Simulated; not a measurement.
# Cs3Se2O8H, r2SCAN: a self-consistent calculation at fixed positions

Program: an electronic-structure code (development build), plane waves with its own PAW datasets. The cell is disordered. It was generated, and needn't be a real material.

## Input

Lengths are in Å, energies in eV and positions fractional. Keys for the starting density, mixing and convergence are left out.

```yaml
crystal:
  lattice:
    - [6.922107, -0.682668, 1.807483]
    - [-0.778901, 6.067764, -0.686697]
    - [0.475039, -0.007367, 7.305791]
  atoms:
    - { symbol: Cs, position: [0.218452, 0.665736, 0.598359] }
    - { symbol: Cs, position: [0.736059, 0.109869, 0.674629] }
    - { symbol: Cs, position: [0.151269, 0.96969, 0.150297] }
    - { symbol: Se, position: [0.554457, 0.358988, 0.342078] }
    - { symbol: Se, position: [0.641883, 0.969943, 0.246456] }
    - { symbol: O, position: [0.479711, 0.675311, 0.854955] }
    - { symbol: O, position: [0.235056, 0.477421, 0.191751] }
    - { symbol: O, position: [0.491669, 0.665887, 0.106864] }
    - { symbol: O, position: [0.878722, 0.193931, 0.030538] }
    - { symbol: O, position: [0.877137, 0.467061, 0.335663] }
    - { symbol: O, position: [0.921697, 0.509158, 0.053421] }
    - { symbol: O, position: [0.797421, 0.571204, 0.879045] }
    - { symbol: O, position: [0.757409, 0.602537, 0.635429] }
    - { symbol: H, position: [0.370625, 0.368937, 0.966391] }
kpoints:
  mp_grid: { grid: [3, 3, 3], shift: [0.0, 0.5, 0.0] }
magnetization:
  spin_polarized: false
scf:
  occupations: { method: cold, width: 0.1203 }
  lower_state_search: "off"
hamiltonian:
  pseudopotentials: { kind: paw }
  xc: r2scan
basis:
  ecutwfc: 500
```

## Result

- Free energy: -32550.6064 eV per cell, -2325.0433 eV per atom (its zero depends on the PAW datasets)
- Energy extrapolated to zero smearing: -32550.6098 eV per cell
- Valence electrons: 108
- k-points at the start of the run: 14
- Spin: not polarised

Electrons near each atom are the smooth valence density's integral over a sphere (radii in Å: Cs 1.40, Se 1.40, O 0.95, H 0.66). The spheres may overlap, only waves up to 11 Å⁻¹ are summed, and the values aren't ionic charges.

| Atom | Electrons |
|---|---|
| Cs 1 | 6.68 |
| Cs 2 | 6.70 |
| Cs 3 | 6.69 |
| Se 4 | 14.66 |
| Se 5 | 14.76 |
| O 6 | 5.26 |
| O 7 | 5.29 |
| O 8 | 5.25 |
| O 9 | 5.32 |
| O 10 | 5.26 |
| O 11 | 5.22 |
| O 12 | 5.25 |
| O 13 | 5.24 |
| H 14 | 0.37 |

Long-wave Fourier components of the smooth valence density, as its integral over the cell times exp(-iG·r), in electrons:

| h k l | d, Å | Re | Im |
|---|---|---|---|
| 0 0 1 | 6.944 | 6.86 | -26.0 |
| 1 0 0 | 6.660 | -14.2 | 25.3 |
| 0 1 0 | 5.964 | -17.1 | 2.48 |
| 1 0 1 | 5.724 | 8.97 | 9.08 |
| 1 -1 0 | 5.021 | -11.2 | 4.77 |
| 1 -1 1 | 4.697 | 4.17 | 15.0 |
| 0 1 -1 | 4.635 | 13.5 | 9.54 |
| 0 1 1 | 4.421 | -11.0 | 0.93 |
| 1 0 -1 | 4.224 | 5.82 | -12.1 |
| 1 1 0 | 4.027 | 5.69 | -0.22 |
| 1 1 1 | 3.728 | 8.59 | -12.3 |
| 1 -1 -1 | 3.640 | -0.64 | 8.64 |
| 1 0 2 | 3.536 | 6.34 | -19.7 |
| 0 0 2 | 3.472 | -16.2 | -3.68 |

This state isn't known to be the ground state.
